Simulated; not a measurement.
# Si4Hf4, PBE: a self-consistent calculation at fixed positions

Program: an electronic-structure code (development build), plane waves with its own PAW datasets. The cell matches entry 1538648 of the Crystallography Open Database, at 0.987 times its volume per atom.

## Input

Lengths are in Å, energies in eV and positions fractional. Keys for the starting density, mixing and convergence are left out.

```yaml
crystal:
  lattice:
    - [6.858813, 0.0, 0.0]
    - [0.0, 3.755471, 0.0]
    - [0.0, 0.0, 5.200113]
  atoms:
    - { symbol: Si, position: [0.04, 0.25, 0.63] }
    - { symbol: Si, position: [0.46, 0.75, 0.13] }
    - { symbol: Si, position: [0.54, 0.25, 0.87] }
    - { symbol: Si, position: [0.96, 0.75, 0.37] }
    - { symbol: Hf, position: [0.178, 0.25, 0.124] }
    - { symbol: Hf, position: [0.322, 0.75, 0.624] }
    - { symbol: Hf, position: [0.678, 0.25, 0.376] }
    - { symbol: Hf, position: [0.822, 0.75, 0.876] }
kpoints:
  mp_grid: { grid: [3, 5, 4], shift: [0.5, 0.5, 0.5] }
magnetization:
  spin_polarized: false
scf:
  occupations: { method: fermi_dirac }
  lower_state_search: "off"
hamiltonian:
  pseudopotentials: { kind: paw }
  xc: pbe
basis:
  ecutwfc: 420
```

## Result

- Free energy: -65435.0477 eV per cell, -8179.3810 eV per atom (its zero depends on the PAW datasets)
- Energy extrapolated to zero smearing: -65435.0098 eV per cell
- Valence electrons: 120
- k-points at the start of the run: 12
- Spin: not polarised

Electrons near each atom are the smooth valence density's integral over a sphere (radii in Å: Si 1.40, Hf 1.40). The spheres may overlap, only waves up to 11 Å⁻¹ are summed, and the values aren't ionic charges.

| Atom | Electrons |
|---|---|
| Si 1 | 3.90 |
| Si 2 | 3.90 |
| Si 3 | 3.90 |
| Si 4 | 3.90 |
| Hf 5 | 24.13 |
| Hf 6 | 24.13 |
| Hf 7 | 24.13 |
| Hf 8 | 24.13 |

Long-wave Fourier components of the smooth valence density, as its integral over the cell times exp(-iG·r), in electrons:

| h k l | d, Å | Re | Im |
|---|---|---|---|
| 1 0 1 | 4.144 | 20.2 | 0.00 |
| 1 0 -1 | 4.144 | 20.2 | 0.00 |
| 2 0 0 | 3.429 | -41.3 | 0.00 |
| 0 1 1 | 3.045 | -46.0 | 0.00 |
| 0 1 -1 | 3.045 | 46.0 | 0.00 |
| 2 0 1 | 2.863 | -35.8 | 0.00 |
| 2 0 -1 | 2.863 | 35.8 | 0.00 |
| 1 1 1 | 2.783 | -41.6 | 0.00 |
| 1 1 -1 | 2.783 | -41.6 | 0.00 |
| 1 -1 1 | 2.783 | 41.6 | 0.00 |
| 1 -1 -1 | 2.783 | 41.6 | 0.00 |
| 0 0 2 | 2.600 | 0.56 | 0.00 |
| 2 1 0 | 2.532 | -49.2 | 0.00 |
| 2 -1 0 | 2.532 | 49.2 | 0.00 |

This state isn't known to be the ground state.
